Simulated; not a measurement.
# Au2Pr2, PBE +U: a self-consistent calculation at fixed positions

Program: an electronic-structure code (development build), plane waves with its own PAW datasets. The cell matches entry 1510275 of the Crystallography Open Database, at 1.002 times its volume per atom.

## Input

Lengths are in Å, energies in eV and positions fractional. Keys for the starting density, mixing and convergence are left out.

```yaml
crystal:
  lattice:
    - [3.68242878, 3.68242878, 0.0]
    - [0.0, 3.68242878, 3.68242878]
    - [3.68242878, 0.0, 3.68242878]
  atoms:
    - { symbol: Au, position: [0.0, 0.0, 0.0] }
    - { symbol: Au, position: [0.5, 0.5, 0.5] }
    - { symbol: Pr, position: [0.25, 0.25, 0.25] }
    - { symbol: Pr, position: [0.75, 0.75, 0.75] }
kpoints:
  mp_grid: { grid: [4, 4, 4], shift: [0.0, 0.0, 0.0] }
magnetization:
  spin_polarized: true
scf:
  occupations: { method: tetrahedron }
hamiltonian:
  pseudopotentials: { kind: paw }
  xc: pbe
  hubbard:
    projectors: all-electron-ortho-atomic
    sites: [{ species: Pr, l: f, u_eff: 4.64 }]
basis:
  ecutwfc: 420
```

## Result

- Free energy: -40169.5116 eV per cell, -10042.3779 eV per atom (its zero depends on the PAW datasets)
- Valence electrons: 64
- k-points at the start of the run: 36 (the crystal's symmetry wasn't imposed)
- Spin: collinear
- Total spin moment of the cell: about 4.2 μB

Electrons near each atom are the smooth valence density's integral over a sphere (radii in Å: Au 1.40, Pr 1.40). The spheres may overlap, only waves up to 11 Å⁻¹ are summed, and the values aren't ionic charges. The spin moments are the program's own, from other spheres that don't overlap.

| Atom | Electrons | Spin moment, μB |
|---|---|---|
| Au 1 | 17.89 | 0.00 |
| Au 2 | 17.89 | 0.00 |
| Pr 3 | 10.38 | 2.02 |
| Pr 4 | 10.38 | 2.02 |

Long-wave Fourier components of the smooth valence density, as its integral over the cell times exp(-iG·r), in electrons:

| h k l | d, Å | Re | Im |
|---|---|---|---|
| 0 1 1 | 3.682 | 13.1 | 0.00 |
| 1 0 1 | 3.682 | 13.2 | 0.00 |
| 1 1 0 | 3.682 | 13.2 | 0.00 |
| 1 2 1 | 2.604 | 29.1 | 0.00 |
| 2 1 1 | 2.604 | 29.1 | 0.00 |
| 0 1 -1 | 2.604 | 29.1 | 0.00 |
| 1 0 -1 | 2.604 | 29.1 | 0.00 |
| 1 1 2 | 2.604 | 29.1 | 0.00 |
| 1 -1 0 | 2.604 | 29.1 | 0.00 |
| 0 0 2 | 2.126 | 9.50 | 0.00 |
| 0 2 0 | 2.126 | 9.50 | 0.00 |
| 2 0 0 | 2.126 | 9.50 | 0.00 |
| 2 2 2 | 2.126 | 9.50 | 0.00 |
| 0 2 2 | 1.841 | 15.6 | 0.00 |

This state isn't known to be the ground state. An open f shell has many self-consistent states, and a run often ends in a higher one.
